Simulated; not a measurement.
# F, PBE: a self-consistent calculation at fixed positions

Program: an electronic-structure code (development build), plane waves with its own PAW datasets. The system is an isolated atom, molecule or cluster in a periodic box.

## Input

Lengths are in Å, energies in eV and positions fractional. Keys for the starting density, mixing and convergence are left out.

```yaml
crystal:
  lattice:
    - [7.943498, 0.0, 0.0]
    - [0.0, 7.390646, 0.0]
    - [0.0, 0.0, 6.265555]
  atoms:
    - { symbol: F, position: [0.446099, 0.23152, 0.316109] }
kpoints:
  mp_grid: { grid: [1, 1, 1], shift: [0.0, 0.0, 0.0] }
magnetization:
  spin_polarized: false
scf:
  occupations: { method: fermi_dirac }
  lower_state_search: "off"
hamiltonian:
  pseudopotentials: { kind: paw }
  xc: pbe
basis:
  ecutwfc: 420
```

## Result

- Free energy: -804.0281 eV per cell, -804.0281 eV per atom (its zero depends on the PAW datasets)
- Energy extrapolated to zero smearing: -803.8930 eV per cell
- Valence electrons: 7
- k-points at the start of the run: 1
- Spin: not polarised

Electrons near each atom are the smooth valence density's integral over a sphere (radii in Å: F 0.96). The spheres may overlap, only waves up to 11 Å⁻¹ are summed, and the values aren't ionic charges.

| Atom | Electrons |
|---|---|
| F 1 | 6.24 |

Long-wave Fourier components of the smooth valence density, as its integral over the cell times exp(-iG·r), in electrons:

| h k l | d, Å | Re | Im |
|---|---|---|---|
| 1 0 0 | 7.944 | -6.32 | -2.23 |
| 0 1 0 | 7.391 | 0.77 | -6.61 |
| 0 0 1 | 6.266 | -2.63 | -5.97 |
| 1 1 0 | 5.411 | -2.80 | 5.73 |
| 1 -1 0 | 5.411 | 1.41 | -6.22 |
| 1 0 1 | 4.919 | 0.48 | 6.24 |
| 1 0 -1 | 4.919 | 4.28 | -4.56 |
| 0 1 1 | 4.779 | -5.94 | 1.83 |
| 0 1 -1 | 4.779 | 5.36 | 3.15 |
| 1 1 1 | 4.095 | 5.96 | 0.23 |
| 1 1 -1 | 4.095 | -3.84 | -4.56 |
| 1 -1 1 | 4.095 | -5.85 | 1.14 |
| 1 -1 -1 | 4.095 | 4.79 | 3.55 |
| 2 0 0 | 3.972 | 4.60 | 3.70 |

This state isn't known to be the ground state.
